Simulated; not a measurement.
# La2S2F2, r2SCAN: a self-consistent calculation at fixed positions

Program: an electronic-structure code (development build), plane waves with its own PAW datasets. The cell is disordered. It was generated, and needn't be a real material.

## Input

Lengths are in Å, energies in eV and positions fractional. Keys for the starting density, mixing and convergence are left out.

```yaml
crystal:
  lattice:
    - [5.202626, -0.418755, -0.339345]
    - [0.519536, 4.704901, -0.777861]
    - [-0.013456, -0.030214, 4.846517]
  atoms:
    - { symbol: La, position: [0.561977, 0.380992, 0.990938] }
    - { symbol: La, position: [0.140754, 0.841954, 0.681716] }
    - { symbol: S, position: [0.865514, 0.321482, 0.500261] }
    - { symbol: S, position: [0.835223, 0.902712, 0.17328] }
    - { symbol: F, position: [0.119302, 0.611806, 0.146589] }
    - { symbol: F, position: [0.049214, 0.252763, 0.101613] }
kpoints:
  mp_grid: { grid: [4, 4, 4], shift: [0.0, 0.0, 0.0] }
magnetization:
  spin_polarized: false
scf:
  occupations: { method: fermi_dirac }
  lower_state_search: "off"
hamiltonian:
  pseudopotentials: { kind: paw }
  xc: r2scan
basis:
  ecutwfc: 500
```

## Result

- Free energy: -15962.5412 eV per cell, -2660.4235 eV per atom (its zero depends on the PAW datasets)
- Energy extrapolated to zero smearing: -15962.5028 eV per cell
- Valence electrons: 48
- k-points at the start of the run: 36
- Spin: not polarised

Electrons near each atom are the smooth valence density's integral over a sphere (radii in Å: La 1.40, S 1.32, F 0.96). The spheres may overlap, only waves up to 11 Å⁻¹ are summed, and the values aren't ionic charges.

| Atom | Electrons |
|---|---|
| La 1 | 8.24 |
| La 2 | 8.21 |
| S 3 | 5.48 |
| S 4 | 5.55 |
| F 5 | 6.81 |
| F 6 | 6.81 |

Long-wave Fourier components of the smooth valence density, as its integral over the cell times exp(-iG·r), in electrons:

| h k l | d, Å | Re | Im |
|---|---|---|---|
| 1 0 0 | 5.216 | 14.3 | -1.62 |
| 0 0 1 | 4.768 | 10.7 | -6.05 |
| 0 1 0 | 4.726 | -4.61 | -2.62 |
| 0 1 -1 | 3.677 | -2.58 | -7.38 |
| 1 0 -1 | 3.632 | -2.51 | 3.95 |
| 1 1 0 | 3.554 | 8.21 | 2.82 |
| 1 -1 0 | 3.453 | -3.73 | -1.16 |
| 1 0 1 | 3.417 | 1.23 | -6.92 |
| 1 1 -1 | 3.109 | -4.09 | -1.58 |
| 0 1 1 | 3.108 | -6.29 | -0.05 |
| 1 -1 1 | 2.911 | 11.3 | 2.63 |
| 1 -1 -1 | 2.695 | -4.10 | 1.76 |
| 1 1 1 | 2.646 | 1.73 | 7.70 |
| 2 0 0 | 2.608 | 4.70 | -9.71 |

This state isn't known to be the ground state.
